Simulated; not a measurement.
# ErAs, PBE: a self-consistent calculation at fixed positions

Program: an electronic-structure code (development build), plane waves with its own PAW datasets. The cell is a known structure type with other elements put in, then strained and with its atoms displaced. It was generated, and needn't be a real material.

## Input

Lengths are in Å, energies in eV and positions fractional. Keys for the starting density, mixing and convergence are left out.

```yaml
crystal:
  lattice:
    - [0.002753, 2.958991, 2.928062]
    - [2.952205, -0.005829, 2.936645]
    - [2.947995, 2.963364, -0.001619]
  atoms:
    - { symbol: Er, position: [0.504562, 0.496802, 0.519391] }
    - { symbol: As, position: [0.005904, 0.988184, 0.996783] }
kpoints:
  mp_grid: { grid: [5, 5, 5], shift: [0.0, 0.5, 0.5] }
magnetization:
  spin_polarized: false
scf:
  occupations: { method: fermi_dirac }
  lower_state_search: "off"
hamiltonian:
  pseudopotentials: { kind: paw }
  xc: pbe
basis:
  ecutwfc: 420
```

## Result

- Free energy: -16944.7078 eV per cell, -8472.3539 eV per atom (its zero depends on the PAW datasets)
- Energy extrapolated to zero smearing: -16944.4345 eV per cell
- Valence electrons: 37
- k-points at the start of the run: 63
- Spin: not polarised

Electrons near each atom are the smooth valence density's integral over a sphere (radii in Å: Er 1.40, As 1.40). The spheres may overlap, only waves up to 11 Å⁻¹ are summed, and the values aren't ionic charges.

| Atom | Electrons |
|---|---|
| Er 1 | 19.94 |
| As 2 | 14.14 |

Long-wave Fourier components of the smooth valence density, as its integral over the cell times exp(-iG·r), in electrons:

| h k l | d, Å | Re | Im |
|---|---|---|---|
| 0 1 0 | 3.412 | -4.73 | 0.50 |
| 0 0 1 | 3.405 | -4.59 | 2.13 |
| 1 1 1 | 3.403 | -4.59 | 2.67 |
| 1 0 0 | 3.399 | -4.70 | 0.04 |
| 1 0 1 | 2.964 | 24.2 | -2.32 |
| 0 1 1 | 2.949 | 24.2 | -0.51 |
| 1 1 0 | 2.933 | 24.2 | 0.25 |
| 1 -1 0 | 2.091 | 18.2 | -1.35 |
| 1 1 2 | 2.090 | 17.8 | -2.11 |
| 0 1 -1 | 2.088 | 18.1 | 1.92 |
| 1 2 1 | 2.082 | 18.0 | -0.21 |
| 2 1 1 | 2.081 | 18.0 | -1.55 |
| 1 0 -1 | 2.077 | 18.0 | 0.57 |
| 1 -1 1 | 1.787 | -2.54 | 0.93 |

This state isn't known to be the ground state.
